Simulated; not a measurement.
# Ir4Te7Pt, r2SCAN: a self-consistent calculation at fixed positions

Program: an electronic-structure code (development build), plane waves with its own PAW datasets. The cell is a crystal's, with a point defect. It was generated, and needn't be a real material.

## Input

Lengths are in Å, energies in eV and positions fractional. Keys for the starting density, mixing and convergence are left out.

```yaml
crystal:
  lattice:
    - [6.236013, 0.161708, 0.113924]
    - [0.161708, 6.544607, 0.095167]
    - [0.113924, 0.095167, 6.247531]
  atoms:
    - { symbol: Ir, position: [0.025851, 0.989571, 0.01515] }
    - { symbol: Ir, position: [0.482593, 0.037387, 0.561666] }
    - { symbol: Ir, position: [0.562795, 0.510021, 0.019488] }
    - { symbol: Ir, position: [0.967394, 0.519253, 0.518481] }
    - { symbol: Te, position: [0.319117, 0.360014, 0.313665] }
    - { symbol: Te, position: [0.105455, 0.613161, 0.863371] }
    - { symbol: Te, position: [0.827891, 0.09992, 0.704814] }
    - { symbol: Te, position: [0.644546, 0.913872, 0.151288] }
    - { symbol: Te, position: [0.632803, 0.700824, 0.676514] }
    - { symbol: Te, position: [0.823983, 0.326927, 0.161381] }
    - { symbol: Te, position: [0.118092, 0.840196, 0.349611] }
    - { symbol: Pt, position: [0.418403, 0.139973, 0.89138] }
kpoints:
  mp_grid: { grid: [3, 3, 3], shift: [0.5, 0.5, 0.5] }
magnetization:
  spin_polarized: false
scf:
  occupations: { method: fermi_dirac }
  lower_state_search: "off"
hamiltonian:
  pseudopotentials: { kind: paw }
  xc: r2scan
basis:
  ecutwfc: 500
```

## Result

- Free energy: -109288.5254 eV per cell, -9107.3771 eV per atom (its zero depends on the PAW datasets)
- Energy extrapolated to zero smearing: -109288.4001 eV per cell
- Valence electrons: 198
- k-points at the start of the run: 14
- Spin: not polarised

Electrons near each atom are the smooth valence density's integral over a sphere (radii in Å: Ir 1.40, Te 1.40, Pt 1.40). The spheres may overlap, only waves up to 11 Å⁻¹ are summed, and the values aren't ionic charges.

| Atom | Electrons |
|---|---|
| Ir 1 | 16.49 |
| Ir 2 | 16.56 |
| Ir 3 | 16.54 |
| Ir 4 | 16.25 |
| Te 5 | 14.21 |
| Te 6 | 14.22 |
| Te 7 | 14.42 |
| Te 8 | 14.25 |
| Te 9 | 14.47 |
| Te 10 | 14.62 |
| Te 11 | 14.36 |
| Pt 12 | 17.39 |

Long-wave Fourier components of the smooth valence density, as its integral over the cell times exp(-iG·r), in electrons:

| h k l | d, Å | Re | Im |
|---|---|---|---|
| 0 1 0 | 6.536 | 10.4 | -2.05 |
| 0 0 1 | 6.242 | 14.2 | 3.37 |
| 1 0 0 | 6.227 | -2.93 | 12.2 |
| 1 1 0 | 4.625 | -9.87 | 14.0 |
| 0 1 1 | 4.580 | -2.58 | -1.21 |
| 1 0 1 | 4.489 | -13.3 | -1.94 |
| 0 1 -1 | 4.452 | 9.13 | -14.6 |
| 1 -1 0 | 4.400 | -8.71 | -10.5 |
| 1 0 -1 | 4.333 | 1.62 | 11.2 |
| 1 1 1 | 3.801 | 26.2 | -15.7 |
| 1 1 -1 | 3.636 | 28.0 | 12.8 |
| 1 -1 1 | 3.607 | 18.9 | -10.8 |
| 1 -1 -1 | 3.587 | 23.5 | 5.19 |
| 0 2 0 | 3.268 | 28.8 | -8.11 |

This state isn't known to be the ground state.
